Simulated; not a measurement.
# P2I6, r2SCAN: a self-consistent calculation at fixed positions

Program: an electronic-structure code (development build), plane waves with its own PAW datasets. The cell is disordered. It was generated, and needn't be a real material.

## Input

Lengths are in Å, energies in eV and positions fractional. Keys for the starting density, mixing and convergence are left out.

```yaml
crystal:
  lattice:
    - [8.224439, 0.956379, 0.372462]
    - [-0.240965, 6.939559, -0.935479]
    - [0.111541, -0.317525, 5.840105]
  atoms:
    - { symbol: P, position: [0.958888, 0.729935, 0.033486] }
    - { symbol: P, position: [0.599962, 0.244433, 0.550137] }
    - { symbol: I, position: [0.353104, 0.571317, 0.923356] }
    - { symbol: I, position: [0.391928, 0.854881, 0.482399] }
    - { symbol: I, position: [0.608674, 0.002628, 0.996719] }
    - { symbol: I, position: [0.201811, 0.35209, 0.384295] }
    - { symbol: I, position: [0.052487, 0.129518, 0.84375] }
    - { symbol: I, position: [0.796501, 0.6341, 0.522267] }
kpoints:
  mp_grid: { grid: [3, 3, 3], shift: [0.0, 0.5, 0.0] }
magnetization:
  spin_polarized: false
scf:
  occupations: { method: fermi_dirac, width: 0.0153 }
  lower_state_search: "off"
hamiltonian:
  pseudopotentials: { kind: paw }
  xc: r2scan
basis:
  ecutwfc: 500
```

## Result

- Free energy: -46678.9329 eV per cell, -5834.8666 eV per atom (its zero depends on the PAW datasets)
- Energy extrapolated to zero smearing: -46678.9284 eV per cell
- Valence electrons: 112
- k-points at the start of the run: 14
- Spin: not polarised

Electrons near each atom are the smooth valence density's integral over a sphere (radii in Å: P 1.39, I 1.40). The spheres may overlap, only waves up to 11 Å⁻¹ are summed, and the values aren't ionic charges.

| Atom | Electrons |
|---|---|
| P 1 | 3.62 |
| P 2 | 3.61 |
| I 3 | 14.90 |
| I 4 | 14.92 |
| I 5 | 14.90 |
| I 6 | 14.92 |
| I 7 | 14.91 |
| I 8 | 14.90 |

Long-wave Fourier components of the smooth valence density, as its integral over the cell times exp(-iG·r), in electrons:

| h k l | d, Å | Re | Im |
|---|---|---|---|
| 1 0 0 | 8.243 | -9.08 | -13.9 |
| 0 1 0 | 6.856 | 1.72 | 6.34 |
| 0 0 1 | 5.731 | -4.08 | 10.1 |
| 1 1 0 | 5.511 | -17.7 | -6.70 |
| 1 -1 0 | 5.060 | 4.43 | 25.2 |
| 0 1 -1 | 4.885 | 14.5 | -12.7 |
| 1 0 1 | 4.875 | -4.88 | 5.17 |
| 1 0 -1 | 4.552 | 1.48 | -3.33 |
| 1 -1 1 | 4.203 | -1.50 | 28.6 |
| 1 1 -1 | 4.202 | 12.1 | 5.52 |
| 2 0 0 | 4.122 | -5.91 | 2.98 |
| 0 1 1 | 4.031 | 12.5 | -1.77 |
| 1 1 1 | 3.777 | 27.9 | 36.0 |
| 2 1 0 | 3.676 | -7.62 | -24.5 |

This state isn't known to be the ground state.
